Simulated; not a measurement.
# Au2F6K2, PBEsol: a self-consistent calculation at fixed positions

Program: an electronic-structure code (development build), plane waves with its own PAW datasets. The cell is a known structure type with other elements put in, at an estimated volume, with no exact symmetry. It was generated, and needn't be a real material.

## Input

Lengths are in Å, energies in eV and positions fractional. Keys for the starting density, mixing and convergence are left out.

```yaml
crystal:
  lattice:
    - [-3.02371499, 3.07213662, 4.02652773]
    - [3.0465592, -2.9825972, 3.97646838]
    - [2.99693325, 2.95581546, -3.95932124]
  atoms:
    - { symbol: Au, position: [0.49821, 0.995906, 0.495837] }
    - { symbol: Au, position: [0.007893, 0.498348, 0.512409] }
    - { symbol: F, position: [0.743696, 0.240397, 0.491742] }
    - { symbol: F, position: [0.253982, 0.748762, 0.503534] }
    - { symbol: K, position: [0.256702, 0.261241, 0.007317] }
    - { symbol: K, position: [0.748977, 0.73555, 0.990146] }
    - { symbol: F, position: [0.741104, 0.227113, 0.970036] }
    - { symbol: F, position: [0.220828, 0.261034, 0.489693] }
    - { symbol: F, position: [0.264694, 0.760083, 0.033406] }
    - { symbol: F, position: [0.770743, 0.727801, 0.50199] }
kpoints:
  mp_grid: { grid: [4, 4, 4], shift: [0.5, 0.5, 0.0] }
magnetization:
  spin_polarized: false
scf:
  occupations: { method: fermi_dirac }
  lower_state_search: "off"
hamiltonian:
  pseudopotentials: { kind: paw }
  xc: pbesol
basis:
  ecutwfc: 420
```

## Result

- Free energy: -33846.7076 eV per cell, -3384.6708 eV per atom (its zero depends on the PAW datasets)
- Energy extrapolated to zero smearing: -33846.6807 eV per cell
- Valence electrons: 98
- k-points at the start of the run: 32
- Spin: not polarised

Electrons near each atom are the smooth valence density's integral over a sphere (radii in Å: Au 1.40, F 0.96, K 1.40). The spheres may overlap, only waves up to 11 Å⁻¹ are summed, and the values aren't ionic charges.

| Atom | Electrons |
|---|---|
| Au 1 | 18.29 |
| Au 2 | 18.32 |
| F 3 | 6.77 |
| F 4 | 6.76 |
| K 5 | 7.82 |
| K 6 | 7.81 |
| F 7 | 6.70 |
| F 8 | 6.74 |
| F 9 | 6.73 |
| F 10 | 6.71 |

Long-wave Fourier components of the smooth valence density, as its integral over the cell times exp(-iG·r), in electrons:

| h k l | d, Å | Re | Im |
|---|---|---|---|
| 1 0 0 | 4.867 | 0.29 | -0.84 |
| 0 1 0 | 4.836 | -0.78 | 0.24 |
| 1 0 -1 | 4.809 | 0.44 | -0.67 |
| 0 1 -1 | 4.763 | 0.32 | 1.28 |
| 1 -1 0 | 4.287 | -29.2 | 1.69 |
| 0 0 1 | 4.248 | -29.0 | 0.21 |
| 1 1 -1 | 4.001 | 28.3 | 1.42 |
| 1 -1 -1 | 3.022 | 23.0 | -0.18 |
| 1 -1 1 | 3.013 | 23.0 | -1.23 |
| 2 0 -1 | 2.942 | -22.5 | 1.27 |
| 1 1 0 | 2.942 | -22.2 | 0.12 |
| 0 2 -1 | 2.908 | -22.0 | -1.47 |
| 1 1 -2 | 2.884 | -21.8 | -0.42 |
| 2 -1 0 | 2.577 | 5.02 | 1.11 |

This state isn't known to be the ground state.
